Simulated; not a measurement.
# CoHg2O6, a composed functional: a self-consistent calculation at fixed positions

Program: an electronic-structure code (development build), plane waves with its own PAW datasets. The cell is a known structure type with other elements put in, at an estimated volume. It was generated, and needn't be a real material.

## Input

Lengths are in Å, energies in eV and positions fractional. Keys for the starting density, mixing and convergence are left out.

```yaml
crystal:
  lattice:
    - [0.0, 3.82236102, 0.0]
    - [5.04272732, -1.91118101, 0.0]
    - [2.65192127, 0.0, -6.71509773]
  atoms:
    - { symbol: Co, position: [0.0, 0.0, 0.0] }
    - { symbol: Hg, position: [0.8148, 0.6126, 0.6554] }
    - { symbol: Hg, position: [0.2022, 0.3874, 0.3446] }
    - { symbol: O, position: [0.673, 0.308, 0.89] }
    - { symbol: O, position: [0.365, 0.692, 0.11] }
    - { symbol: O, position: [0.978, 0.93, 0.723] }
    - { symbol: O, position: [0.048, 0.07, 0.277] }
    - { symbol: O, position: [0.708, 0.384, 0.436] }
    - { symbol: O, position: [0.324, 0.616, 0.564] }
kpoints:
  mp_grid: { grid: [5, 4, 3], shift: [0.5, 0.5, 0.5] }
magnetization:
  spin_polarized: false
scf:
  occupations: { method: gaussian, width: 0.2271 }
  lower_state_search: "off"
hamiltonian:
  pseudopotentials: { kind: paw }
  xc: { exchange: rpw86, correlation: pbe }
basis:
  ecutwfc: 420
```

## Result

- Free energy: -36357.9126 eV per cell, -4039.7681 eV per atom (its zero depends on the PAW datasets)
- Energy extrapolated to zero smearing: -36357.7752 eV per cell
- Valence electrons: 93
- k-points at the start of the run: 30
- Spin: not polarised

Electrons near each atom are the smooth valence density's integral over a sphere (radii in Å: Co 1.39, Hg 1.40, O 0.95). The spheres may overlap, only waves up to 11 Å⁻¹ are summed, and the values aren't ionic charges.

| Atom | Electrons |
|---|---|
| Co 1 | 15.84 |
| Hg 2 | 19.44 |
| Hg 3 | 19.44 |
| O 4 | 5.56 |
| O 5 | 5.56 |
| O 6 | 5.58 |
| O 7 | 5.58 |
| O 8 | 5.60 |
| O 9 | 5.60 |

Long-wave Fourier components of the smooth valence density, as its integral over the cell times exp(-iG·r), in electrons:

| h k l | d, Å | Re | Im |
|---|---|---|---|
| 0 0 1 | 6.715 | -7.82 | 0.00 |
| 0 1 1 | 4.751 | 12.8 | 0.00 |
| 0 1 0 | 4.690 | -11.6 | 0.00 |
| 1 -1 0 | 3.540 | 23.3 | -0.27 |
| 1 0 0 | 3.540 | 23.3 | -0.27 |
| 0 1 2 | 3.380 | 37.6 | 0.00 |
| 0 0 2 | 3.357 | 2.53 | 0.00 |
| 1 -1 -1 | 3.327 | -18.7 | 2.10 |
| 1 0 1 | 3.327 | -18.7 | 2.10 |
| 0 1 -1 | 3.316 | 41.6 | 0.00 |
| 1 0 -1 | 2.966 | 27.4 | -0.85 |
| 1 -1 1 | 2.966 | 27.4 | -0.85 |
| 1 0 2 | 2.624 | 6.42 | 1.30 |
| 1 -1 -2 | 2.624 | 6.42 | 1.30 |

This state isn't known to be the ground state.
